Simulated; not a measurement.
# Fe2Se2Tl, PBE +U: a self-consistent calculation at fixed positions

Program: an electronic-structure code (development build), plane waves with its own PAW datasets. The cell is a known structure type with other elements put in, at an estimated volume. It was generated, and needn't be a real material.

## Input

Lengths are in Å, energies in eV and positions fractional. Keys for the starting density, mixing and convergence are left out.

```yaml
crystal:
  lattice:
    - [0.0, 3.93315, 0.0]
    - [3.93315, 0.0, 0.0]
    - [1.966575, 1.966575, -6.821461]
  atoms:
    - { symbol: Fe, position: [0.75, 0.25, 0.5], spin: 4.0 }
    - { symbol: Fe, position: [0.25, 0.75, 0.5], spin: 4.0 }
    - { symbol: Se, position: [0.36, 0.36, 0.28] }
    - { symbol: Se, position: [0.64, 0.64, 0.72] }
    - { symbol: Tl, position: [0.0, 0.0, 0.0] }
kpoints:
  mp_grid: { grid: [5, 5, 3], shift: [0.5, 0.5, 0.0] }
magnetization:
  spin_polarized: true
scf:
  occupations: { method: fermi_dirac }
hamiltonian:
  pseudopotentials: { kind: paw }
  xc: pbe
  hubbard:
    projectors: all-electron-ortho-atomic
    sites:
      - { species: Fe, l: d, u_eff: 1.53 }
      - { species: Se, l: p, u_eff: 0.0 }
    v: [{ species: [Fe, Se], l: [d, p], v: 0.44, r_cut: 2.969 }]
basis:
  ecutwfc: 420
```

## Result

- Free energy: -31342.6413 eV per cell, -6268.5283 eV per atom (its zero depends on the PAW datasets)
- Energy extrapolated to zero smearing: -31342.6060 eV per cell
- Valence electrons: 77
- k-points at the start of the run: 38 (the crystal's symmetry wasn't imposed)
- Spin: collinear
- Total spin moment of the cell: about 6.8 μB

Electrons near each atom are the smooth valence density's integral over a sphere (radii in Å: Fe 1.40, Se 1.40, Tl 1.40). The spheres may overlap, only waves up to 11 Å⁻¹ are summed, and the values aren't ionic charges. The spin moments are the program's own, from other spheres that don't overlap.

| Atom | Electrons | Spin moment, μB |
|---|---|---|
| Fe 1 | 15.55 | 3.00 |
| Fe 2 | 15.52 | 3.11 |
| Se 3 | 15.19 | 0.13 |
| Se 4 | 15.19 | 0.13 |
| Tl 5 | 11.15 | 0.03 |

Long-wave Fourier components of the smooth valence density, as its integral over the cell times exp(-iG·r), in electrons:

| h k l | d, Å | Re | Im |
|---|---|---|---|
| 0 0 1 | 6.822 | -23.9 | 0.00 |
| 0 1 0 | 3.779 | -7.30 | -0.04 |
| 0 1 1 | 3.779 | -7.30 | 0.04 |
| 1 0 0 | 3.779 | -7.30 | 0.04 |
| 1 0 1 | 3.779 | -7.30 | -0.04 |
| 0 0 2 | 3.411 | 10.3 | 0.00 |
| 0 1 2 | 2.975 | 25.8 | -0.01 |
| 0 1 -1 | 2.975 | 25.8 | 0.01 |
| 1 0 2 | 2.975 | 25.8 | 0.01 |
| 1 0 -1 | 2.975 | 25.8 | -0.01 |
| 1 1 1 | 2.781 | 5.30 | 0.00 |
| 1 -1 0 | 2.781 | 5.30 | 0.00 |
| 1 1 0 | 2.575 | 22.8 | 0.00 |
| 1 1 2 | 2.575 | 22.8 | 0.00 |

This state isn't known to be the ground state.
